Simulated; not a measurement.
# Ba2Au4S4, HSE06: a self-consistent calculation at fixed positions

Program: an electronic-structure code (development build), plane waves with its own PAW datasets. The cell is strained, with displaced atoms. It was generated, and needn't be a real material.

## Input

Lengths are in Å, energies in eV and positions fractional. Keys for the starting density, mixing and convergence are left out.

```yaml
crystal:
  lattice:
    - [-0.0048, 6.549385, -0.016627]
    - [6.503399, -0.0048, 0.00659]
    - [3.242705, 3.28893, -6.539806]
  atoms:
    - { symbol: Ba, position: [0.366009, 0.623486, 0.751435] }
    - { symbol: Ba, position: [0.611475, 0.366397, 0.258868] }
    - { symbol: Au, position: [0.998986, 0.499241, 0.495167] }
    - { symbol: Au, position: [0.498802, 0.999223, 0.003737] }
    - { symbol: Au, position: [0.999438, 0.999643, 0.498608] }
    - { symbol: Au, position: [0.002232, 0.998827, 0.993862] }
    - { symbol: S, position: [0.128458, 0.377398, 0.238362] }
    - { symbol: S, position: [0.379645, 0.128207, 0.741142] }
    - { symbol: S, position: [0.870558, 0.61752, 0.762062] }
    - { symbol: S, position: [0.617769, 0.874843, 0.25659] }
kpoints:
  mp_grid: { grid: [2, 2, 2], shift: [0, 0, 0] }
magnetization:
  spin_polarized: false
scf:
  occupations: { method: fermi_dirac }
hamiltonian:
  pseudopotentials: { kind: paw }
  xc: hse06
basis:
  ecutwfc: 420
```

## Result

The hybrid ran on the mesh above. Its free energy and density were then corrected to a 3×3×3 mesh, by adding the change that a PBE run showed between the two meshes.

- Free energy: -68138.3167 eV per cell, -6813.8317 eV per atom (its zero depends on the PAW datasets)
- Valence electrons: 120
- k-points at the start of the run: 8
- Spin: not polarised

Electrons near each atom are the smooth valence density's integral over a sphere (radii in Å: Ba 1.40, Au 1.40, S 1.32). The spheres may overlap, only waves up to 11 Å⁻¹ are summed, and the values aren't ionic charges.

| Atom | Electrons |
|---|---|
| Ba 1 | 7.31 |
| Ba 2 | 7.31 |
| Au 3 | 17.88 |
| Au 4 | 17.90 |
| Au 5 | 17.89 |
| Au 6 | 17.89 |
| S 7 | 5.48 |
| S 8 | 5.47 |
| S 9 | 5.42 |
| S 10 | 5.47 |

Long-wave Fourier components of the smooth valence density, as its integral over the cell times exp(-iG·r), in electrons:

| h k l | d, Å | Re | Im |
|---|---|---|---|
| 0 0 1 | 6.535 | -0.09 | -0.40 |
| 1 0 1 | 5.867 | -22.7 | 0.35 |
| 1 0 0 | 5.843 | 22.6 | -0.95 |
| 0 1 0 | 5.827 | 23.1 | -0.33 |
| 0 1 1 | 5.818 | 22.6 | 0.73 |
| 1 -1 0 | 4.618 | -0.39 | -0.39 |
| 1 1 1 | 4.611 | -0.01 | 1.07 |
| 1 -1 1 | 3.780 | 4.76 | 0.84 |
| 1 1 2 | 3.772 | 4.75 | 0.62 |
| 1 1 0 | 3.764 | -4.80 | 0.53 |
| 1 -1 -1 | 3.763 | -4.77 | -0.80 |
| 1 0 2 | 3.636 | 32.3 | 2.72 |
| 0 1 -1 | 3.623 | 32.8 | 0.31 |
| 1 0 -1 | 3.619 | -32.2 | -1.36 |

This state isn't known to be the ground state.
